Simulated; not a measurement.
# ReAg2Br6, a composed functional: a self-consistent calculation at fixed positions

Program: an electronic-structure code (development build), plane waves with its own PAW datasets. The cell is a known structure type with other elements put in, at an estimated volume. It was generated, and needn't be a real material.

## Input

Lengths are in Å, energies in eV and positions fractional. Keys for the starting density, mixing and convergence are left out.

```yaml
crystal:
  lattice:
    - [6.882412, 0.0, 0.0]
    - [-3.441206, 5.960349, 0.0]
    - [-3.441206, 1.986783, 5.83926]
  atoms:
    - { symbol: Re, position: [0.5, 0.5, 0.5001] }
    - { symbol: Ag, position: [0.7657, 0.2343, 0.297] }
    - { symbol: Ag, position: [0.2343, 0.7657, 0.703] }
    - { symbol: Br, position: [0.37217, 0.26833, 0.25641] }
    - { symbol: Br, position: [0.73167, 0.84743, 0.25641] }
    - { symbol: Br, position: [0.15257, 0.62783, 0.25641] }
    - { symbol: Br, position: [0.62783, 0.73167, 0.74359] }
    - { symbol: Br, position: [0.26833, 0.15257, 0.74359] }
    - { symbol: Br, position: [0.84743, 0.37217, 0.74359] }
kpoints:
  mp_grid: { grid: [3, 3, 3], shift: [0.0, 0.0, 0.0] }
magnetization:
  spin_polarized: false
scf:
  occupations: { method: fermi_dirac }
  lower_state_search: "off"
hamiltonian:
  pseudopotentials: { kind: paw }
  xc: { exchange: r2scan, correlation: pbe }
basis:
  ecutwfc: 500
```

## Result

- Free energy: -42843.7151 eV per cell, -4760.4128 eV per atom (its zero depends on the PAW datasets)
- Energy extrapolated to zero smearing: -42843.5948 eV per cell
- Valence electrons: 95
- k-points at the start of the run: 14
- Spin: not polarised

Electrons near each atom are the smooth valence density's integral over a sphere (radii in Å: Re 1.40, Ag 1.40, Br 1.40). The spheres may overlap, only waves up to 11 Å⁻¹ are summed, and the values aren't ionic charges.

| Atom | Electrons |
|---|---|
| Re 1 | 13.63 |
| Ag 2 | 17.87 |
| Ag 3 | 17.87 |
| Br 4 | 6.18 |
| Br 5 | 6.18 |
| Br 6 | 6.18 |
| Br 7 | 6.18 |
| Br 8 | 6.18 |
| Br 9 | 6.18 |

Long-wave Fourier components of the smooth valence density, as its integral over the cell times exp(-iG·r), in electrons:

| h k l | d, Å | Re | Im |
|---|---|---|---|
| 0 0 1 | 5.839 | -23.6 | 0.01 |
| 0 1 0 | 5.643 | -11.6 | 0.00 |
| 1 0 0 | 5.643 | -11.6 | 0.00 |
| 1 -1 -1 | 5.643 | -11.6 | -0.01 |
| 0 1 1 | 4.928 | -14.3 | -0.01 |
| 1 0 -1 | 4.928 | -14.3 | 0.01 |
| 1 -1 0 | 4.928 | -14.3 | 0.00 |
| 0 1 -1 | 3.529 | 31.3 | 0.01 |
| 1 0 1 | 3.529 | 31.3 | -0.01 |
| 1 -1 -2 | 3.529 | 31.3 | 0.01 |
| 1 1 0 | 3.441 | 27.4 | 0.00 |
| 1 -2 -1 | 3.441 | 27.4 | 0.01 |
| 2 -1 -1 | 3.441 | 27.4 | 0.01 |
| 0 1 2 | 3.020 | 4.92 | 0.01 |

This state isn't known to be the ground state.
